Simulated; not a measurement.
# Pb2Ti2O6, r2SCAN +U: a self-consistent calculation at fixed positions

Program: an electronic-structure code (development build), plane waves with its own PAW datasets. The cell matches entry 2107522 of the Crystallography Open Database, at 1.036 times its volume per atom.

## Input

Lengths are in Å, energies in eV and positions fractional. Keys for the starting density, mixing and convergence are left out.

```yaml
crystal:
  lattice:
    - [3.95068407, 0.0, 0.0]
    - [0.0, 7.90136814, 0.0]
    - [0.0, 0.0, 4.18989256]
  atoms:
    - { symbol: Pb, position: [0.0, 0.0, 0.0] }
    - { symbol: Pb, position: [0.0, 0.5, 0.0] }
    - { symbol: Ti, position: [0.5, 0.25, 0.5368] }
    - { symbol: Ti, position: [0.5, 0.75, 0.5368] }
    - { symbol: O, position: [0.5, 0.25, 0.11] }
    - { symbol: O, position: [0.5, 0.75, 0.11] }
    - { symbol: O, position: [0.5, 0.0, 0.609] }
    - { symbol: O, position: [0.5, 0.5, 0.609] }
    - { symbol: O, position: [0.0, 0.25, 0.609] }
    - { symbol: O, position: [0.0, 0.75, 0.609] }
kpoints:
  mp_grid: { grid: [5, 3, 4], shift: [0.0, 0.5, 0.5] }
magnetization:
  spin_polarized: true
scf:
  occupations: { method: gaussian, width: 0.0666 }
hamiltonian:
  pseudopotentials: { kind: paw }
  xc: r2scan
  hubbard: { projectors: atomic, sites: [{ species: Ti, l: d, u_eff: 3.51 }] }
total_charge: -1
basis:
  ecutwfc: 500
```

## Result

- Free energy: -32251.6379 eV per cell, -3225.1638 eV per atom (its zero depends on the PAW datasets)
- Energy extrapolated to zero smearing: -32251.6347 eV per cell
- Valence electrons: 89
- k-points at the start of the run: 30 (the crystal's symmetry wasn't imposed)
- Spin: collinear
- Total spin moment of the cell: about 1.0 μB

Electrons near each atom are the smooth valence density's integral over a sphere (radii in Å: Pb 1.40, Ti 1.40, O 0.95). The spheres may overlap, only waves up to 11 Å⁻¹ are summed, and the values aren't ionic charges. The spin moments are the program's own, from other spheres that don't overlap.

| Atom | Electrons | Spin moment, μB |
|---|---|---|
| Pb 1 | 11.84 | 0.00 |
| Pb 2 | 11.84 | 0.00 |
| Ti 3 | 11.94 | 0.36 |
| Ti 4 | 11.94 | 0.36 |
| O 5 | 5.77 | -0.03 |
| O 6 | 5.77 | -0.03 |
| O 7 | 5.76 | -0.03 |
| O 8 | 5.76 | -0.03 |
| O 9 | 5.76 | -0.03 |
| O 10 | 5.76 | -0.03 |

Long-wave Fourier components of the smooth valence density, as its integral over the cell times exp(-iG·r), in electrons:

| h k l | d, Å | Re | Im |
|---|---|---|---|
| 0 0 1 | 4.190 | -6.15 | 10.6 |
| 0 2 0 | 3.951 | -8.80 | 0.00 |
| 1 0 0 | 3.951 | -8.80 | 0.00 |
| 0 2 1 | 2.874 | 21.0 | 2.43 |
| 0 2 -1 | 2.874 | 21.0 | -2.43 |
| 1 0 1 | 2.874 | 21.0 | 2.43 |
| 1 0 -1 | 2.874 | 21.0 | -2.43 |
| 1 2 0 | 2.794 | 18.7 | 0.00 |
| 1 -2 0 | 2.794 | 18.7 | 0.00 |
| 1 2 1 | 2.324 | 16.9 | -11.5 |
| 1 2 -1 | 2.324 | 16.9 | 11.5 |
| 1 -2 1 | 2.324 | 16.9 | -11.5 |
| 1 -2 -1 | 2.324 | 16.9 | 11.5 |
| 0 0 2 | 2.095 | 22.4 | -24.0 |

This state isn't known to be the ground state.
